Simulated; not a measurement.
# LuC2Na, B3LYP: a self-consistent calculation at fixed positions

Program: an electronic-structure code (development build), plane waves with its own PAW datasets. The cell is a known structure type with other elements put in, at an estimated volume. It was generated, and needn't be a real material.

## Input

Lengths are in Å, energies in eV and positions fractional. Keys for the starting density, mixing and convergence are left out.

```yaml
crystal:
  lattice:
    - [1.713909, 2.968578, 0.0]
    - [-1.713909, 2.968578, 0.0]
    - [0.0, -1.979049, 5.792187]
  atoms:
    - { symbol: Lu, position: [0.0, 0.0, 0.0] }
    - { symbol: C, position: [0.25716, 0.25716, 0.77148] }
    - { symbol: C, position: [0.74284, 0.74284, 0.22852] }
    - { symbol: Na, position: [0.5, 0.5, 0.5] }
kpoints:
  mp_grid: { grid: [4, 4, 2], shift: [0, 0, 0] }
magnetization:
  spin_polarized: false
scf:
  occupations: { method: fermi_dirac }
hamiltonian:
  pseudopotentials: { kind: paw }
  xc: b3lyp
basis:
  ecutwfc: 420
```

## Result

The hybrid ran on the mesh above. Its free energy and density were then corrected to a 6×6×3 mesh, by adding the change that a BLYP run showed between the two meshes.

- Free energy: -16732.9925 eV per cell, -4183.2481 eV per atom (its zero depends on the PAW datasets)
- Valence electrons: 42
- k-points at the start of the run: 14
- Spin: not polarised

Electrons near each atom are the smooth valence density's integral over a sphere (radii in Å: Lu 1.40, C 1.06, Na 1.40). The spheres may overlap, only waves up to 11 Å⁻¹ are summed, and the values aren't ionic charges.

| Atom | Electrons |
|---|---|
| Lu 1 | 23.22 |
| C 2 | 3.46 |
| C 3 | 3.46 |
| Na 4 | 8.51 |

Long-wave Fourier components of the smooth valence density, as its integral over the cell times exp(-iG·r), in electrons:

| h k l | d, Å | Re | Im |
|---|---|---|---|
| 0 0 1 | 5.792 | 15.0 | 0.00 |
| 0 1 0 | 2.926 | 10.1 | 0.00 |
| 1 0 0 | 2.926 | 10.1 | 0.00 |
| 1 1 -1 | 2.926 | 10.1 | 0.00 |
| 0 0 2 | 2.896 | 19.1 | 0.00 |
| 0 1 -1 | 2.809 | 18.8 | 0.00 |
| 1 0 -1 | 2.809 | 18.8 | 0.00 |
| 1 1 0 | 2.809 | 18.8 | 0.00 |
| 0 1 1 | 2.451 | 24.6 | 0.00 |
| 1 0 1 | 2.451 | 24.6 | 0.00 |
| 1 1 -2 | 2.451 | 24.6 | 0.00 |
| 0 1 -2 | 2.257 | 7.55 | 0.00 |
| 1 0 -2 | 2.257 | 7.55 | 0.00 |
| 1 1 1 | 2.257 | 7.56 | 0.00 |

This state isn't known to be the ground state.
